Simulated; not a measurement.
# IrGa4O8, r2SCAN: a self-consistent calculation at fixed positions

Program: an electronic-structure code (development build), plane waves with its own PAW datasets. The cell is a known structure type with other elements put in, then strained and with its atoms displaced. It was generated, and needn't be a real material.

## Input

Lengths are in Å, energies in eV and positions fractional. Keys for the starting density, mixing and convergence are left out.

```yaml
crystal:
  lattice:
    - [0.005508, 3.066413, -0.007877]
    - [6.171531, -1.522054, 0.013049]
    - [-0.69555, 1.552166, -7.904725]
  atoms:
    - { symbol: Ir, position: [0.977866, 0.008198, 0.992365] }
    - { symbol: Ga, position: [0.735123, 0.142959, 0.639844] }
    - { symbol: Ga, position: [0.245405, 0.820036, 0.338932] }
    - { symbol: Ga, position: [0.452796, 0.652258, 0.725285] }
    - { symbol: Ga, position: [0.565683, 0.358221, 0.286784] }
    - { symbol: O, position: [0.114236, 0.117924, 0.774322] }
    - { symbol: O, position: [0.797876, 0.863587, 0.206498] }
    - { symbol: O, position: [0.626061, 0.829524, 0.52728] }
    - { symbol: O, position: [0.382142, 0.176448, 0.438752] }
    - { symbol: O, position: [0.496342, 0.811933, 0.915594] }
    - { symbol: O, position: [0.590018, 0.178191, 0.065007] }
    - { symbol: O, position: [0.896643, 0.490861, 0.687315] }
    - { symbol: O, position: [0.087607, 0.512518, 0.317036] }
kpoints:
  mp_grid: { grid: [6, 3, 3], shift: [0.5, 0.0, 0.0] }
magnetization:
  spin_polarized: false
scf:
  occupations: { method: fermi_dirac }
  lower_state_search: "off"
hamiltonian:
  pseudopotentials: { kind: paw }
  xc: r2scan
basis:
  ecutwfc: 500
```

## Result

- Free energy: -31657.9338 eV per cell, -2435.2257 eV per atom (its zero depends on the PAW datasets)
- Energy extrapolated to zero smearing: -31657.8776 eV per cell
- Valence electrons: 117
- k-points at the start of the run: 27
- Spin: not polarised

Electrons near each atom are the smooth valence density's integral over a sphere (radii in Å: Ir 1.40, Ga 1.40, O 0.95). The spheres may overlap, only waves up to 11 Å⁻¹ are summed, and the values aren't ionic charges.

| Atom | Electrons |
|---|---|
| Ir 1 | 17.09 |
| Ga 2 | 12.62 |
| Ga 3 | 12.86 |
| Ga 4 | 13.40 |
| Ga 5 | 13.65 |
| O 6 | 5.88 |
| O 7 | 5.84 |
| O 8 | 5.74 |
| O 9 | 5.79 |
| O 10 | 5.92 |
| O 11 | 5.90 |
| O 12 | 5.78 |
| O 13 | 5.89 |

Long-wave Fourier components of the smooth valence density, as its integral over the cell times exp(-iG·r), in electrons:

| h k l | d, Å | Re | Im |
|---|---|---|---|
| 0 0 1 | 7.900 | -6.26 | -0.37 |
| 0 1 0 | 6.149 | 19.1 | 1.77 |
| 0 1 -1 | 5.078 | 15.2 | -2.19 |
| 0 1 1 | 4.655 | 12.9 | 2.67 |
| 0 0 2 | 3.950 | -14.7 | 3.42 |
| 0 1 -2 | 3.467 | 34.8 | -1.66 |
| 0 1 2 | 3.196 | 15.0 | -5.62 |
| 0 2 0 | 3.075 | -5.25 | -2.95 |
| 0 2 -1 | 2.956 | -21.1 | -3.86 |
| 1 0 0 | 2.936 | -10.2 | 6.38 |
| 1 -1 1 | 2.935 | -8.53 | 6.22 |
| 1 0 1 | 2.918 | 3.11 | 3.24 |
| 1 -1 0 | 2.907 | -3.07 | 5.62 |
| 0 2 1 | 2.782 | 40.9 | 3.55 |

This state isn't known to be the ground state.
